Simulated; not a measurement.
# BiBF5Tl2, BLYP: a self-consistent calculation at fixed positions

Program: an electronic-structure code (development build), plane waves with its own PAW datasets. The cell is a crystal's, with a point defect. It was generated, and needn't be a real material.

## Input

Lengths are in Å, energies in eV and positions fractional. Keys for the starting density, mixing and convergence are left out.

```yaml
crystal:
  lattice:
    - [-0.063158, 4.385443, 4.159558]
    - [4.384052, -0.005889, 4.10229]
    - [4.3056, 4.249723, 0.072563]
  atoms:
    - { symbol: Bi, position: [0.986622, 0.011893, 0.006925] }
    - { symbol: B, position: [0.479451, 0.519938, 0.504035] }
    - { symbol: F, position: [0.763844, 0.239452, 0.240603] }
    - { symbol: F, position: [0.266185, 0.765905, 0.190481] }
    - { symbol: F, position: [0.236668, 0.773962, 0.76385] }
    - { symbol: F, position: [0.780113, 0.238397, 0.75395] }
    - { symbol: F, position: [0.22415, 0.261642, 0.766555] }
    - { symbol: Tl, position: [0.249809, 0.240783, 0.258003] }
    - { symbol: Tl, position: [0.745908, 0.767722, 0.741535] }
kpoints:
  mp_grid: { grid: [4, 4, 4], shift: [0.0, 0.0, 0.0] }
magnetization:
  spin_polarized: false
scf:
  occupations: { method: fermi_dirac }
  lower_state_search: "off"
hamiltonian:
  pseudopotentials: { kind: paw }
  xc: blyp
basis:
  ecutwfc: 420
```

## Result

- Free energy: -39574.6330 eV per cell, -4397.1814 eV per atom (its zero depends on the PAW datasets)
- Energy extrapolated to zero smearing: -39574.5896 eV per cell
- Valence electrons: 79
- k-points at the start of the run: 36
- Spin: not polarised

Electrons near each atom are the smooth valence density's integral over a sphere (radii in Å: Bi 1.40, B 1.15, F 0.96, Tl 1.40). The spheres may overlap, only waves up to 11 Å⁻¹ are summed, and the values aren't ionic charges.

| Atom | Electrons |
|---|---|
| Bi 1 | 13.34 |
| B 2 | 1.95 |
| F 3 | 6.75 |
| F 4 | 6.74 |
| F 5 | 6.72 |
| F 6 | 6.76 |
| F 7 | 6.74 |
| Tl 8 | 11.14 |
| Tl 9 | 11.14 |

Long-wave Fourier components of the smooth valence density, as its integral over the cell times exp(-iG·r), in electrons:

| h k l | d, Å | Re | Im |
|---|---|---|---|
| 1 0 0 | 5.014 | 11.6 | -5.63 |
| 1 1 1 | 4.923 | 11.9 | -6.66 |
| 0 1 0 | 4.921 | 12.8 | -6.95 |
| 0 0 1 | 4.808 | 12.1 | 6.22 |
| 0 1 1 | 4.375 | -0.01 | 0.54 |
| 1 0 1 | 4.317 | 0.59 | 0.14 |
| 1 1 0 | 4.093 | 12.4 | -2.68 |
| 1 -1 0 | 3.124 | 7.07 | 4.49 |
| 1 1 2 | 3.024 | 7.50 | -2.66 |
| 2 1 1 | 3.017 | 17.8 | 0.46 |
| 1 2 1 | 2.995 | 17.4 | 0.08 |
| 1 0 -1 | 2.982 | 16.8 | -3.69 |
| 0 1 -1 | 2.925 | 17.3 | 0.79 |
| 1 -1 -1 | 2.646 | 4.66 | -3.49 |

This state isn't known to be the ground state.
